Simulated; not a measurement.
# CdSe2F6, a composed functional: a self-consistent calculation at fixed positions

Program: an electronic-structure code (development build), plane waves with its own PAW datasets. The cell is a known structure type with other elements put in, at an estimated volume. It was generated, and needn't be a real material.

## Input

Lengths are in Å, energies in eV and positions fractional. Keys for the starting density, mixing and convergence are left out.

```yaml
crystal:
  lattice:
    - [0.0, 3.936089, 3.936089]
    - [3.936089, 0.0, 3.936089]
    - [3.936089, 3.936089, 0.0]
  atoms:
    - { symbol: Cd, position: [0.0, 0.0, 0.0] }
    - { symbol: Se, position: [0.25, 0.25, 0.25] }
    - { symbol: Se, position: [0.75, 0.75, 0.75] }
    - { symbol: F, position: [0.7905, 0.2095, 0.2095] }
    - { symbol: F, position: [0.2095, 0.7905, 0.2095] }
    - { symbol: F, position: [0.2095, 0.7905, 0.7905] }
    - { symbol: F, position: [0.7905, 0.2095, 0.7905] }
    - { symbol: F, position: [0.2095, 0.2095, 0.7905] }
    - { symbol: F, position: [0.7905, 0.7905, 0.2095] }
kpoints:
  mp_grid: { grid: [2, 2, 2], shift: [0, 0, 0] }
magnetization:
  spin_polarized: false
scf:
  occupations: { method: fermi_dirac, width: 0.1124 }
hamiltonian:
  pseudopotentials: { kind: paw }
  xc: { exchange: pbesol, correlation: pbesol, exx: { coeff: 0.274 } }
basis:
  ecutwfc: 420
```

## Result

The hybrid ran on the mesh above. Its free energy and density were then corrected to a 4×4×4 mesh, by adding the change that a PBEsol run showed between the two meshes.

- Free energy: -23875.4555 eV per cell, -2652.8284 eV per atom (its zero depends on the PAW datasets)
- Valence electrons: 94
- k-points at the start of the run: 3
- Spin: not polarised

Electrons near each atom are the smooth valence density's integral over a sphere (radii in Å: Cd 1.40, Se 1.40, F 0.96). The spheres may overlap, only waves up to 11 Å⁻¹ are summed, and the values aren't ionic charges.

| Atom | Electrons |
|---|---|
| Cd 1 | 24.67 |
| Se 2 | 14.38 |
| Se 3 | 14.38 |
| F 4 | 6.93 |
| F 5 | 6.93 |
| F 6 | 6.93 |
| F 7 | 6.93 |
| F 8 | 6.93 |
| F 9 | 6.93 |

Long-wave Fourier components of the smooth valence density, as its integral over the cell times exp(-iG·r), in electrons:

| h k l | d, Å | Re | Im |
|---|---|---|---|
| 0 1 0 | 4.545 | 25.6 | 0.00 |
| 1 0 0 | 4.545 | 25.6 | 0.00 |
| 1 1 1 | 4.545 | 25.6 | 0.00 |
| 0 0 1 | 4.545 | 25.6 | 0.00 |
| 1 1 0 | 3.936 | 4.07 | 0.00 |
| 0 1 1 | 3.936 | 4.07 | 0.00 |
| 1 0 1 | 3.936 | 4.07 | 0.00 |
| 1 -1 0 | 2.783 | 25.1 | 0.00 |
| 0 1 -1 | 2.783 | 25.1 | 0.00 |
| 1 0 -1 | 2.783 | 25.1 | 0.00 |
| 1 2 1 | 2.783 | 25.1 | 0.00 |
| 2 1 1 | 2.783 | 25.1 | 0.00 |
| 1 1 2 | 2.783 | 25.1 | 0.00 |
| 1 2 0 | 2.374 | 9.19 | 0.00 |

This state isn't known to be the ground state.
